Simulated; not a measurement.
# ScSb, a composed functional: a self-consistent calculation at fixed positions

Program: an electronic-structure code (development build), plane waves with its own PAW datasets. The cell is a known structure type with other elements put in, then strained and with its atoms displaced. It was generated, and needn't be a real material.

## Input

Lengths are in Å, energies in eV and positions fractional. Keys for the starting density, mixing and convergence are left out.

```yaml
crystal:
  lattice:
    - [-0.051676, 3.037884, 2.954602]
    - [3.052001, -0.014743, 2.917669]
    - [3.075086, 3.024036, -0.037828]
  atoms:
    - { symbol: Sc, position: [0.878156, 0.978392, 0.102158] }
    - { symbol: Sb, position: [0.486777, 0.497785, 0.471] }
kpoints:
  mp_grid: { grid: [5, 5, 5], shift: [0.5, 0.5, 0.0] }
magnetization:
  spin_polarized: false
scf:
  occupations: { method: methfessel_paxton, width: 0.0821 }
  lower_state_search: "off"
hamiltonian:
  pseudopotentials: { kind: paw }
  xc:
    exchange: { pbe: { weight: 1.0, kappa: 1.268, mu: 0.2778 } }
    correlation: pbe
basis:
  ecutwfc: 420
```

## Result

- Free energy: -8701.2028 eV per cell, -4350.6014 eV per atom (its zero depends on the PAW datasets)
- Energy extrapolated to zero smearing: -8701.2028 eV per cell
- Valence electrons: 26
- k-points at the start of the run: 63
- Spin: not polarised

Electrons near each atom are the smooth valence density's integral over a sphere (radii in Å: Sc 1.40, Sb 1.40). The spheres may overlap, only waves up to 11 Å⁻¹ are summed, and the values aren't ionic charges.

| Atom | Electrons |
|---|---|
| Sc 1 | 9.49 |
| Sb 2 | 13.34 |

Long-wave Fourier components of the smooth valence density, as the integral over the cell of the density times exp(-iG·r), in electrons:

| h k l | d, Å | Re | Im |
|---|---|---|---|
| 1 0 0 | 3.533 | -5.01 | 4.14 |
| 0 0 1 | 3.513 | -4.28 | -6.14 |
| 0 1 0 | 3.476 | -3.07 | 0.82 |
| 1 1 1 | 3.454 | -2.83 | -0.95 |
| 0 1 1 | 3.089 | 14.6 | -1.35 |
| 1 0 1 | 3.038 | 15.0 | 3.15 |
| 1 1 0 | 2.954 | 12.5 | 5.66 |
| 1 -1 0 | 2.176 | 10.1 | 3.15 |
| 1 0 -1 | 2.162 | 7.07 | 3.86 |
| 1 1 2 | 2.156 | 9.92 | 1.13 |
| 0 1 -1 | 2.119 | 9.28 | 2.06 |
| 2 1 1 | 2.118 | 8.10 | 5.97 |
| 1 2 1 | 2.109 | 9.92 | 3.44 |
| 1 -1 -1 | 1.870 | -4.16 | 4.22 |

This state isn't known to be the ground state.
